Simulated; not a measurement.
# Si4Sm2Ag4, PBE: a self-consistent calculation at fixed positions

Program: an electronic-structure code (development build), plane waves with its own PAW datasets. The cell matches entry 1509716 of the Crystallography Open Database, at 1.024 times its volume per atom.

## Input

Lengths are in Å, energies in eV and positions fractional. Keys for the starting density, mixing and convergence are left out.

```yaml
crystal:
  lattice:
    - [-2.10068382, 2.10068382, 5.38649796]
    - [2.10068382, -2.10068382, 5.38649796]
    - [4.20136764, 4.20136764, -10.77299593]
  atoms:
    - { symbol: Si, position: [0.378, 0.378, 0.0] }
    - { symbol: Si, position: [0.378, 0.378, 0.5] }
    - { symbol: Si, position: [0.622, 0.622, 0.0] }
    - { symbol: Si, position: [0.622, 0.622, 0.5] }
    - { symbol: Sm, position: [0.0, 0.0, 0.0], spin: 5.0 }
    - { symbol: Sm, position: [0.0, 0.0, 0.5], spin: -5.0 }
    - { symbol: Ag, position: [0.75, 0.25, 0.25] }
    - { symbol: Ag, position: [0.75, 0.25, 0.75] }
    - { symbol: Ag, position: [0.25, 0.75, 0.25] }
    - { symbol: Ag, position: [0.25, 0.75, 0.75] }
kpoints:
  mp_grid: { grid: [5, 5, 3], shift: [0.5, 0.5, 0.0] }
magnetization:
  spin_polarized: true
scf:
  occupations: { method: fermi_dirac }
hamiltonian:
  pseudopotentials: { kind: paw }
  xc: pbe
basis:
  ecutwfc: 420
```

## Result

- Free energy: -49397.8204 eV per cell, -4939.7820 eV per atom (its zero depends on the PAW datasets)
- Energy extrapolated to zero smearing: -49397.5601 eV per cell
- Valence electrons: 124
- k-points at the start of the run: 38 (the crystal's symmetry wasn't imposed)
- Spin: collinear
- Total spin moment of the cell: about 0.0 μB

Electrons near each atom are the smooth valence density's integral over a sphere (radii in Å: Si 1.40, Sm 1.40, Ag 1.40). The spheres may overlap, only waves up to 11 Å⁻¹ are summed, and the values aren't ionic charges. The spin moments are the program's own, from other spheres that don't overlap.

| Atom | Electrons | Spin moment, μB |
|---|---|---|
| Si 1 | 3.45 | 0.00 |
| Si 2 | 3.45 | 0.00 |
| Si 3 | 3.45 | 0.00 |
| Si 4 | 3.45 | 0.00 |
| Sm 5 | 13.70 | 5.58 |
| Sm 6 | 13.70 | -5.58 |
| Ag 7 | 18.35 | 0.00 |
| Ag 8 | 18.35 | 0.00 |
| Ag 9 | 18.35 | 0.00 |
| Ag 10 | 18.35 | 0.00 |

Long-wave Fourier components of the smooth valence density, as its integral over the cell times exp(-iG·r), in electrons:

| h k l | d, Å | Re | Im |
|---|---|---|---|
| 1 1 -2 | 5.386 | -40.1 | 0.00 |
| 0 1 -2 | 3.914 | 16.1 | 0.00 |
| 1 0 -2 | 3.914 | 16.1 | 0.00 |
| 0 1 0 | 3.914 | 16.1 | 0.00 |
| 1 0 0 | 3.914 | 16.1 | 0.00 |
| 0 0 2 | 2.971 | -28.8 | 0.00 |
| 1 -1 0 | 2.971 | -28.8 | 0.00 |
| 1 2 -4 | 2.730 | 17.9 | 0.00 |
| 2 1 -4 | 2.730 | 17.9 | 0.00 |
| 1 2 -2 | 2.730 | 17.9 | 0.00 |
| 2 1 -2 | 2.730 | 17.9 | 0.00 |
| 2 2 -4 | 2.693 | 58.7 | 0.00 |
| 1 1 -4 | 2.601 | 59.9 | 0.00 |
| 0 2 -2 | 2.601 | 59.9 | 0.00 |

This state isn't known to be the ground state. An open f shell has many self-consistent states, and a run often ends in a higher one.
